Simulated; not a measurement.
# Se4In2Tl2, PBE: a self-consistent calculation at fixed positions

Program: an electronic-structure code (development build), plane waves with its own PAW datasets. The cell is strained, with displaced atoms. It was generated, and needn't be a real material.

## Input

Lengths are in Å, energies in eV and positions fractional. Keys for the starting density, mixing and convergence are left out.

```yaml
crystal:
  lattice:
    - [-4.017761, 4.023454, 3.298863]
    - [4.015144, -4.179004, 3.478547]
    - [3.990456, 4.151699, -3.481622]
  atoms:
    - { symbol: Se, position: [0.679376, 0.188707, 0.820983] }
    - { symbol: Se, position: [0.160634, 0.333477, 0.524551] }
    - { symbol: Se, position: [0.317838, 0.804476, 0.154901] }
    - { symbol: Se, position: [0.818366, 0.632568, 0.520986] }
    - { symbol: In, position: [0.266869, 0.281958, 0.011118] }
    - { symbol: In, position: [0.712784, 0.770961, 0.0066] }
    - { symbol: Tl, position: [0.743313, 0.240219, 0.46213] }
    - { symbol: Tl, position: [0.255149, 0.763054, 0.533625] }
kpoints:
  mp_grid: { grid: [4, 4, 3], shift: [0.5, 0.5, 0.0] }
magnetization:
  spin_polarized: false
scf:
  occupations: { method: fermi_dirac }
  lower_state_search: "off"
hamiltonian:
  pseudopotentials: { kind: paw }
  xc: pbe
basis:
  ecutwfc: 420
```

## Result

- Free energy: -55959.9728 eV per cell, -6994.9966 eV per atom (its zero depends on the PAW datasets)
- Energy extrapolated to zero smearing: -55959.9677 eV per cell
- Valence electrons: 116
- k-points at the start of the run: 24
- Spin: not polarised

Electrons near each atom are the smooth valence density's integral over a sphere (radii in Å: Se 1.40, In 1.40, Tl 1.40). The spheres may overlap, only waves up to 11 Å⁻¹ are summed, and the values aren't ionic charges.

| Atom | Electrons |
|---|---|
| Se 1 | 15.05 |
| Se 2 | 15.13 |
| Se 3 | 15.02 |
| Se 4 | 15.20 |
| In 5 | 11.25 |
| In 6 | 11.27 |
| Tl 7 | 11.68 |
| Tl 8 | 11.46 |

Long-wave Fourier components of the smooth valence density, as the integral over the cell of the density times exp(-iG·r), in electrons:

| h k l | d, Å | Re | Im |
|---|---|---|---|
| 1 -1 0 | 5.737 | -16.5 | 4.41 |
| 0 0 1 | 5.698 | -13.0 | 3.64 |
| 0 1 -1 | 5.334 | 0.76 | 4.96 |
| 1 0 -1 | 5.173 | -4.19 | -4.23 |
| 0 1 0 | 5.168 | -5.65 | -1.43 |
| 1 0 0 | 5.101 | -2.79 | 0.55 |
| 1 -1 1 | 4.084 | 13.6 | 4.99 |
| 1 -1 -1 | 4.003 | 9.92 | 5.36 |
| 1 1 -1 | 3.386 | 13.5 | 7.26 |
| 1 -2 1 | 3.267 | 37.4 | -5.31 |
| 0 1 -2 | 3.254 | -40.1 | -1.88 |
| 1 -2 0 | 3.207 | -28.7 | 4.10 |
| 1 0 -2 | 3.196 | 36.5 | 0.12 |
| 2 -1 0 | 3.159 | 29.0 | -0.86 |

This state isn't known to be the ground state.
